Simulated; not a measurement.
# LuGe2, a composed functional: a self-consistent calculation at fixed positions

Program: an electronic-structure code (development build), plane waves with its own PAW datasets. The cell is a known structure type with other elements put in, at an estimated volume. It was generated, and needn't be a real material.

## Input

Lengths are in Å, energies in eV and positions fractional. Keys for the starting density, mixing and convergence are left out.

```yaml
crystal:
  lattice:
    - [3.813791, 0.0, 0.0]
    - [-1.906895, 3.302845, 0.0]
    - [0.0, 0.0, 4.118894]
  atoms:
    - { symbol: Lu, position: [0.0, 0.0, 0.0] }
    - { symbol: Ge, position: [0.3333, 0.6667, 0.5] }
    - { symbol: Ge, position: [0.6666, 0.3333, 0.5] }
kpoints:
  mp_grid: { grid: [3, 3, 3], shift: [0, 0, 0] }
magnetization:
  spin_polarized: false
scf:
  occupations: { method: fermi_dirac }
hamiltonian:
  pseudopotentials: { kind: paw }
  xc:
    exchange: pbe
    correlation: pbe
    exx: { coeff: 0.287, omega: 0.331 }
basis:
  ecutwfc: 420
```

## Result

The hybrid ran on the mesh above. Its free energy and density were then corrected to a 5×5×5 mesh, by adding the change that a PBE run showed between the two meshes.

- Free energy: -23323.8050 eV per cell, -7774.6017 eV per atom (its zero depends on the PAW datasets)
- Valence electrons: 53
- k-points at the start of the run: 8
- Spin: not polarised

Electrons near each atom are the smooth valence density's integral over a sphere (radii in Å: Lu 1.40, Ge 1.40). The spheres may overlap, only waves up to 11 Å⁻¹ are summed, and the values aren't ionic charges.

| Atom | Electrons |
|---|---|
| Lu 1 | 22.98 |
| Ge 2 | 13.78 |
| Ge 3 | 13.78 |

Long-wave Fourier components of the smooth valence density, as its integral over the cell times exp(-iG·r), in electrons:

| h k l | d, Å | Re | Im |
|---|---|---|---|
| 0 0 1 | 4.119 | -2.52 | 0.00 |
| 0 1 0 | 3.303 | 7.87 | 0.00 |
| 1 0 0 | 3.303 | 7.86 | 0.00 |
| 1 -1 0 | 3.303 | 7.86 | 0.00 |
| 0 1 1 | 2.577 | 24.3 | 0.00 |
| 0 1 -1 | 2.577 | 24.3 | 0.00 |
| 1 0 1 | 2.577 | 24.4 | 0.00 |
| 1 0 -1 | 2.577 | 24.4 | 0.00 |
| 1 -1 1 | 2.577 | 24.4 | 0.00 |
| 1 -1 -1 | 2.577 | 24.4 | 0.00 |
| 0 0 2 | 2.059 | 27.8 | 0.00 |
| 1 1 0 | 1.907 | 26.0 | 0.00 |
| 1 -2 0 | 1.907 | 26.0 | 0.00 |
| 2 -1 0 | 1.907 | 26.0 | 0.01 |

This state isn't known to be the ground state.
